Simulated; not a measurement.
# HoO, a composed functional: a self-consistent calculation at fixed positions

Program: an electronic-structure code (development build), plane waves with its own PAW datasets. The cell is a known structure type with other elements put in, at an estimated volume. It was generated, and needn't be a real material.

## Input

Lengths are in Å, energies in eV and positions fractional. Keys for the starting density, mixing and convergence are left out.

```yaml
crystal:
  lattice:
    - [0.0, 2.504028, 2.504028]
    - [2.504028, 0.0, 2.504028]
    - [2.504028, 2.504028, 0.0]
  atoms:
    - { symbol: Ho, position: [0.0, 0.0, 0.0] }
    - { symbol: O, position: [0.5, 0.5, 0.5] }
kpoints:
  mp_grid: { grid: [6, 6, 6], shift: [0.0, 0.0, 0.0] }
magnetization:
  spin_polarized: false
scf:
  occupations: { method: fermi_dirac }
  lower_state_search: standard
hamiltonian:
  pseudopotentials: { kind: paw }
  xc: { exchange: r2scan, correlation: pbesol }
basis:
  ecutwfc: 500
```

## Result

- Free energy: -11912.8010 eV per cell, -5956.4005 eV per atom (its zero depends on the PAW datasets)
- Energy extrapolated to zero smearing: -11912.6284 eV per cell
- Valence electrons: 27
- k-points at the start of the run: 112 (the crystal's symmetry wasn't imposed)
- Spin: not polarised

Electrons near each atom are the smooth valence density's integral over a sphere (radii in Å: Ho 1.40, O 0.95). The spheres may overlap, only waves up to 11 Å⁻¹ are summed, and the values aren't ionic charges.

| Atom | Electrons |
|---|---|
| Ho 1 | 18.99 |
| O 2 | 5.67 |

Long-wave Fourier components of the smooth valence density, as the integral over the cell of the density times exp(-iG·r), in electrons:

| h k l | d, Å | Re | Im |
|---|---|---|---|
| 0 0 1 | 2.891 | 8.84 | 0.00 |
| 0 1 0 | 2.891 | 8.85 | 0.00 |
| 1 0 0 | 2.891 | 8.84 | 0.00 |
| 1 1 1 | 2.891 | 8.84 | 0.00 |
| 0 1 1 | 2.504 | 15.9 | 0.00 |
| 1 0 1 | 2.504 | 15.9 | 0.00 |
| 1 1 0 | 2.504 | 15.9 | 0.00 |
| 0 1 -1 | 1.771 | 10.5 | 0.00 |
| 1 0 -1 | 1.771 | 10.5 | 0.00 |
| 1 1 2 | 1.771 | 10.5 | 0.00 |
| 1 2 1 | 1.771 | 10.5 | 0.00 |
| 1 -1 0 | 1.771 | 10.5 | 0.00 |
| 2 1 1 | 1.771 | 10.5 | 0.00 |
| 0 1 2 | 1.510 | 4.35 | 0.00 |

This state isn't known to be the ground state. Spin polarisation was switched off, and a magnetic state may lie much lower.
